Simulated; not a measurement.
# Au4Si4Ce2, a composed functional: a self-consistent calculation at fixed positions

Program: an electronic-structure code (development build), plane waves with its own PAW datasets. The cell is a slab in vacuum. It was generated, and needn't be a real material.

## Input

Lengths are in Å, energies in eV and positions fractional. Keys for the starting density, mixing and convergence are left out.

```yaml
crystal:
  lattice:
    - [5.890979, 0.0, 0.0]
    - [1.459048, -3.966345, 0.0]
    - [0.0, 0.0, 18.221395]
  atoms:
    - { symbol: Au, position: [0.569933, 0.207121, 0.050897] }
    - { symbol: Au, position: [0.900168, 0.066489, 0.27032] }
    - { symbol: Au, position: [0.752152, 0.633518, 0.154226] }
    - { symbol: Au, position: [0.056845, 0.489338, 0.374465] }
    - { symbol: Si, position: [0.506423, 0.238628, 0.190688] }
    - { symbol: Si, position: [0.816131, 0.105086, 0.400406] }
    - { symbol: Si, position: [0.80279, 0.59907, 0.026289] }
    - { symbol: Si, position: [0.130007, 0.430488, 0.237266] }
    - { symbol: Ce, position: [0.163375, 0.923377, 0.106096] }
    - { symbol: Ce, position: [0.477135, 0.753287, 0.317157] }
kpoints:
  mp_grid: { grid: [3, 5, 1], shift: [0.0, 0.5, 0.0] }
magnetization:
  spin_polarized: false
scf:
  occupations: { method: fermi_dirac }
  lower_state_search: "off"
hamiltonian:
  pseudopotentials: { kind: paw }
  xc: { exchange: slater, correlation: none }
basis:
  ecutwfc: 420
```

## Result

- Free energy: -65366.3280 eV per cell, -6536.6328 eV per atom (its zero depends on the PAW datasets)
- Energy extrapolated to zero smearing: -65366.0685 eV per cell
- Valence electrons: 116
- k-points at the start of the run: 8
- Spin: not polarised

Electrons near each atom are the smooth valence density's integral over a sphere (radii in Å: Au 1.40, Si 1.40, Ce 1.40). The spheres may overlap, only waves up to 11 Å⁻¹ are summed, and the values aren't ionic charges.

| Atom | Electrons |
|---|---|
| Au 1 | 17.91 |
| Au 2 | 18.10 |
| Au 3 | 18.10 |
| Au 4 | 17.90 |
| Si 5 | 3.61 |
| Si 6 | 3.23 |
| Si 7 | 3.31 |
| Si 8 | 3.69 |
| Ce 9 | 9.24 |
| Ce 10 | 9.25 |

Long-wave Fourier components of the smooth valence density, as the integral over the cell of the density times exp(-iG·r), in electrons:

| h k l | d, Å | Re | Im |
|---|---|---|---|
| 0 0 1 | 18.221 | 19.5 | -81.2 |
| 0 0 2 | 9.111 | -15.7 | -8.09 |
| 0 0 3 | 6.074 | 16.4 | -19.2 |
| 1 0 0 | 5.529 | 10.9 | 21.5 |
| 1 0 1 | 5.291 | -4.86 | -0.79 |
| 1 0 -1 | 5.291 | -35.0 | 27.9 |
| 1 0 2 | 4.727 | -1.98 | 12.7 |
| 1 0 -2 | 4.727 | -30.3 | -23.3 |
| 0 0 4 | 4.555 | -14.1 | -20.0 |
| 1 0 3 | 4.089 | -3.30 | -0.80 |
| 1 0 -3 | 4.089 | 4.59 | -12.9 |
| 0 1 0 | 3.966 | -2.67 | -3.10 |
| 1 1 0 | 3.929 | -3.37 | 4.28 |
| 0 1 1 | 3.876 | 10.9 | -3.53 |

This state isn't known to be the ground state. Spin polarisation was switched off, and a magnetic state may lie much lower.
